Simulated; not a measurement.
# Cu2O4H4, PBE: a self-consistent calculation at fixed positions

Program: an electronic-structure code (development build), plane waves with its own PAW datasets. The cell is disordered. It was generated, and needn't be a real material.

## Input

Lengths are in Å, energies in eV and positions fractional. Keys for the starting density, mixing and convergence are left out.

```yaml
crystal:
  lattice:
    - [4.20544, -1.155584, 0.936789]
    - [-0.286849, 3.943827, 0.679634]
    - [-0.492108, 0.650897, 5.631828]
  atoms:
    - { symbol: Cu, position: [0.345094, 0.208864, 0.066463] }
    - { symbol: Cu, position: [0.731695, 0.935135, 0.43194] }
    - { symbol: O, position: [0.396757, 0.288511, 0.527406] }
    - { symbol: O, position: [0.055437, 0.659105, 0.962045] }
    - { symbol: O, position: [0.091323, 0.455028, 0.689146] }
    - { symbol: O, position: [0.150428, 0.545546, 0.319157] }
    - { symbol: H, position: [0.794778, 0.083631, 0.020833] }
    - { symbol: H, position: [0.775749, 0.564419, 0.786145] }
    - { symbol: H, position: [0.712183, 0.76029, 0.950541] }
    - { symbol: H, position: [0.203488, 0.889131, 0.484419] }
kpoints:
  mp_grid: { grid: [4, 5, 4], shift: [0.0, 0.5, 0.0] }
magnetization:
  spin_polarized: false
scf:
  occupations: { method: fermi_dirac }
  lower_state_search: "off"
hamiltonian:
  pseudopotentials: { kind: paw }
  xc: pbe
basis:
  ecutwfc: 420
```

## Result

- Free energy: -15563.8037 eV per cell, -1556.3804 eV per atom (its zero depends on the PAW datasets)
- Energy extrapolated to zero smearing: -15563.7292 eV per cell
- Valence electrons: 66
- k-points at the start of the run: 42
- Spin: not polarised

Electrons near each atom are the smooth valence density's integral over a sphere (radii in Å: Cu 1.40, O 0.95, H 0.66). The spheres may overlap, only waves up to 11 Å⁻¹ are summed, and the values aren't ionic charges.

| Atom | Electrons |
|---|---|
| Cu 1 | 17.92 |
| Cu 2 | 17.89 |
| O 3 | 5.30 |
| O 4 | 5.30 |
| O 5 | 5.29 |
| O 6 | 5.28 |
| H 7 | 0.50 |
| H 8 | 0.48 |
| H 9 | 0.48 |
| H 10 | 0.44 |

Long-wave Fourier components of the smooth valence density, as its integral over the cell times exp(-iG·r), in electrons:

| h k l | d, Å | Re | Im |
|---|---|---|---|
| 0 0 1 | 5.348 | -3.29 | -10.9 |
| 1 0 0 | 4.192 | -2.75 | -7.43 |
| 1 0 1 | 3.664 | -0.79 | -14.1 |
| 0 1 0 | 3.630 | 5.94 | -8.53 |
| 0 1 1 | 3.605 | -8.76 | -20.0 |
| 1 -1 0 | 3.342 | 7.86 | 3.26 |
| 1 -1 -1 | 3.044 | -1.03 | -18.8 |
| 1 0 -1 | 3.026 | -1.41 | -24.4 |
| 0 0 2 | 2.674 | 20.9 | 1.41 |
| 1 -1 1 | 2.663 | 3.51 | -27.1 |
| 0 1 -1 | 2.628 | -4.74 | -2.29 |
| 0 1 2 | 2.600 | -4.61 | 0.19 |
| 1 1 1 | 2.502 | 4.31 | -2.87 |
| 1 0 2 | 2.484 | -26.7 | 8.03 |

This state isn't known to be the ground state.
